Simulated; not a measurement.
# In2Mo2Te8, a composed functional: a self-consistent calculation at fixed positions

Program: an electronic-structure code (development build), plane waves with its own PAW datasets. The cell is a known structure type with other elements put in, at an estimated volume. It was generated, and needn't be a real material.

## Input

Lengths are in Å, energies in eV and positions fractional. Keys for the starting density, mixing and convergence are left out.

```yaml
crystal:
  lattice:
    - [0.0, 7.14501702, 0.0]
    - [7.14501702, 0.0, 0.0]
    - [3.57250851, 3.57250851, -7.96335546]
  atoms:
    - { symbol: In, position: [0.875, 0.625, 0.75] }
    - { symbol: In, position: [0.125, 0.375, 0.25] }
    - { symbol: Mo, position: [0.375, 0.125, 0.75] }
    - { symbol: Mo, position: [0.625, 0.875, 0.25] }
    - { symbol: Te, position: [0.1573, 0.2791, 0.9122] }
    - { symbol: Te, position: [0.7791, 0.9305, 0.4122] }
    - { symbol: Te, position: [0.4305, 0.8087, 0.9122] }
    - { symbol: Te, position: [0.3087, 0.6573, 0.4122] }
    - { symbol: Te, position: [0.8427, 0.7209, 0.0878] }
    - { symbol: Te, position: [0.2209, 0.0695, 0.5878] }
    - { symbol: Te, position: [0.5695, 0.1913, 0.0878] }
    - { symbol: Te, position: [0.6913, 0.3427, 0.5878] }
kpoints:
  mp_grid: { grid: [3, 3, 3], shift: [0.0, 0.0, 0.5] }
magnetization:
  spin_polarized: false
scf:
  occupations: { method: fermi_dirac }
  lower_state_search: "off"
hamiltonian:
  pseudopotentials: { kind: paw }
  xc:
    exchange: { pbe: { weight: 1.0, kappa: 0.9, mu: 0.2669 } }
    correlation: pbesol
basis:
  ecutwfc: 420
```

## Result

- Free energy: -77556.6179 eV per cell, -6463.0515 eV per atom (its zero depends on the PAW datasets)
- Energy extrapolated to zero smearing: -77556.4869 eV per cell
- Valence electrons: 182
- k-points at the start of the run: 6
- Spin: not polarised

Electrons near each atom are the smooth valence density's integral over a sphere (radii in Å: In 1.40, Mo 1.40, Te 1.40). The spheres may overlap, only waves up to 11 Å⁻¹ are summed, and the values aren't ionic charges.

| Atom | Electrons |
|---|---|
| In 1 | 11.25 |
| In 2 | 11.25 |
| Mo 3 | 13.48 |
| Mo 4 | 13.48 |
| Te 5 | 14.27 |
| Te 6 | 14.27 |
| Te 7 | 14.27 |
| Te 8 | 14.27 |
| Te 9 | 14.27 |
| Te 10 | 14.27 |
| Te 11 | 14.27 |
| Te 12 | 14.27 |

Long-wave Fourier components of the smooth valence density, as its integral over the cell times exp(-iG·r), in electrons:

| h k l | d, Å | Re | Im |
|---|---|---|---|
| 0 1 0 | 6.519 | 16.3 | 0.00 |
| 1 0 0 | 6.519 | -16.3 | 0.00 |
| 0 1 1 | 6.519 | 16.3 | 0.00 |
| 1 0 1 | 6.519 | 16.3 | 0.00 |
| 1 1 0 | 4.266 | -42.6 | 0.00 |
| 1 -1 1 | 4.266 | 42.6 | 0.00 |
| 1 -1 -1 | 4.266 | -42.6 | 0.00 |
| 1 1 2 | 4.266 | 42.6 | 0.00 |
| 0 1 -1 | 4.261 | -21.0 | 0.00 |
| 1 0 -1 | 4.261 | -21.0 | 0.00 |
| 0 1 2 | 4.261 | -21.0 | 0.00 |
| 1 0 2 | 4.261 | 21.0 | 0.00 |
| 0 0 2 | 3.982 | 3.44 | 0.00 |
| 0 2 1 | 3.572 | -13.1 | 0.00 |

This state isn't known to be the ground state.
